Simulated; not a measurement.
# LaSe2O4I, PBEsol: a self-consistent calculation at fixed positions

Program: an electronic-structure code (development build), plane waves with its own PAW datasets. The cell is a known structure type with other elements put in, at an estimated volume. It was generated, and needn't be a real material.

## Input

Lengths are in Å, energies in eV and positions fractional. Keys for the starting density, mixing and convergence are left out.

```yaml
crystal:
  lattice:
    - [3.862335, 0.0, 0.0]
    - [0.0, 3.862335, 0.0]
    - [0.0, 0.0, 9.321345]
  atoms:
    - { symbol: La, position: [0.0, 0.0, 0.0] }
    - { symbol: Se, position: [0.5, 0.5, 0.7344] }
    - { symbol: Se, position: [0.5, 0.5, 0.2656] }
    - { symbol: O, position: [0.5, 0.0, 0.847] }
    - { symbol: O, position: [0.0, 0.5, 0.847] }
    - { symbol: O, position: [0.5, 0.0, 0.153] }
    - { symbol: O, position: [0.0, 0.5, 0.153] }
    - { symbol: I, position: [0.0, 0.0, 0.5] }
kpoints:
  mp_grid: { grid: [5, 5, 2], shift: [0.0, 0.0, 0.5] }
magnetization:
  spin_polarized: false
scf:
  occupations: { method: gaussian, width: 0.1913 }
  lower_state_search: "off"
hamiltonian:
  pseudopotentials: { kind: paw }
  xc: pbesol
basis:
  ecutwfc: 420
```

## Result

- Free energy: -26683.3983 eV per cell, -3335.4248 eV per atom (its zero depends on the PAW datasets)
- Energy extrapolated to zero smearing: -26683.3705 eV per cell
- Valence electrons: 84
- k-points at the start of the run: 6
- Spin: not polarised

Electrons near each atom are the smooth valence density's integral over a sphere (radii in Å: La 1.40, Se 1.40, O 0.95, I 1.40). The spheres may overlap, only waves up to 11 Å⁻¹ are summed, and the values aren't ionic charges.

| Atom | Electrons |
|---|---|
| La 1 | 8.44 |
| Se 2 | 14.59 |
| Se 3 | 14.59 |
| O 4 | 5.56 |
| O 5 | 5.56 |
| O 6 | 5.56 |
| O 7 | 5.56 |
| I 8 | 15.01 |

Long-wave Fourier components of the smooth valence density, as its integral over the cell times exp(-iG·r), in electrons:

| h k l | d, Å | Re | Im |
|---|---|---|---|
| 0 0 1 | 9.321 | 4.11 | 0.00 |
| 0 0 2 | 4.661 | -12.8 | 0.00 |
| 0 1 0 | 3.862 | -6.35 | 0.00 |
| 1 0 0 | 3.862 | -6.35 | 0.00 |
| 0 1 1 | 3.568 | -3.87 | 0.00 |
| 0 1 -1 | 3.568 | -3.87 | 0.00 |
| 1 0 1 | 3.568 | -3.87 | 0.00 |
| 1 0 -1 | 3.568 | -3.87 | 0.00 |
| 0 0 3 | 3.107 | -17.4 | 0.00 |
| 0 1 2 | 2.974 | 34.8 | 0.00 |
| 0 1 -2 | 2.974 | 34.8 | 0.00 |
| 1 0 2 | 2.974 | 34.8 | 0.00 |
| 1 0 -2 | 2.974 | 34.8 | 0.00 |
| 1 1 0 | 2.731 | 16.2 | 0.00 |

This state isn't known to be the ground state.
